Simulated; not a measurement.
# K2Br2O5, PBE: a self-consistent calculation at fixed positions

Program: an electronic-structure code (development build), plane waves with its own PAW datasets. The cell is a crystal's, with a point defect. It was generated, and needn't be a real material.

## Input

Lengths are in Å, energies in eV and positions fractional. Keys for the starting density, mixing and convergence are left out.

```yaml
crystal:
  lattice:
    - [4.310168, -0.00614, 0.017874]
    - [0.589078, 8.499551, 0.039282]
    - [0.318058, 0.295073, 4.308313]
  atoms:
    - { symbol: K, position: [0.992571, 0.997308, 0.968223] }
    - { symbol: K, position: [0.036383, 0.478665, 0.031323] }
    - { symbol: Br, position: [0.498244, 0.260645, 0.443296] }
    - { symbol: Br, position: [0.525286, 0.753809, 0.510813] }
    - { symbol: O, position: [0.591154, 0.284374, 0.097592] }
    - { symbol: O, position: [0.105266, 0.304422, 0.562149] }
    - { symbol: O, position: [0.151626, 0.787753, 0.579683] }
    - { symbol: O, position: [0.58969, 0.072546, 0.569113] }
    - { symbol: O, position: [0.604108, 0.539093, 0.5706] }
kpoints:
  mp_grid: { grid: [4, 2, 4], shift: [0.0, 0.5, 0.5] }
magnetization:
  spin_polarized: false
scf:
  occupations: { method: fermi_dirac }
  lower_state_search: "off"
hamiltonian:
  pseudopotentials: { kind: paw }
  xc: pbe
total_charge: -2
basis:
  ecutwfc: 420
```

## Result

- Free energy: -11454.9658 eV per cell, -1272.7740 eV per atom (its zero depends on the PAW datasets)
- Energy extrapolated to zero smearing: -11454.8825 eV per cell
- Valence electrons: 64
- k-points at the start of the run: 16
- Spin: not polarised

Electrons near each atom are the smooth valence density's integral over a sphere (radii in Å: K 1.40, Br 1.40, O 0.95). The spheres may overlap, only waves up to 11 Å⁻¹ are summed, and the values aren't ionic charges.

| Atom | Electrons |
|---|---|
| K 1 | 7.92 |
| K 2 | 7.94 |
| Br 3 | 8.81 |
| Br 4 | 7.39 |
| O 5 | 5.99 |
| O 6 | 5.73 |
| O 7 | 5.85 |
| O 8 | 5.80 |
| O 9 | 5.65 |

Long-wave Fourier components of the smooth valence density, as its integral over the cell times exp(-iG·r), in electrons:

| h k l | d, Å | Re | Im |
|---|---|---|---|
| 0 1 0 | 8.478 | -2.51 | -7.50 |
| 0 0 1 | 4.306 | -10.6 | 5.03 |
| 1 0 0 | 4.289 | -1.57 | 1.03 |
| 0 2 0 | 4.239 | -1.36 | 4.15 |
| 0 1 1 | 3.957 | -4.57 | -1.28 |
| 1 1 0 | 3.927 | 3.96 | 3.88 |
| 1 -1 0 | 3.735 | -2.65 | -2.70 |
| 0 1 -1 | 3.731 | 4.64 | -6.75 |
| 1 0 1 | 3.155 | 15.3 | 4.28 |
| 0 2 1 | 3.137 | 14.6 | 6.11 |
| 1 2 0 | 3.113 | 14.3 | 13.5 |
| 1 1 1 | 3.058 | 5.46 | 5.00 |
| 1 0 -1 | 2.934 | 10.7 | -0.65 |
| 1 -2 0 | 2.925 | 1.78 | -1.70 |

This state isn't known to be the ground state.
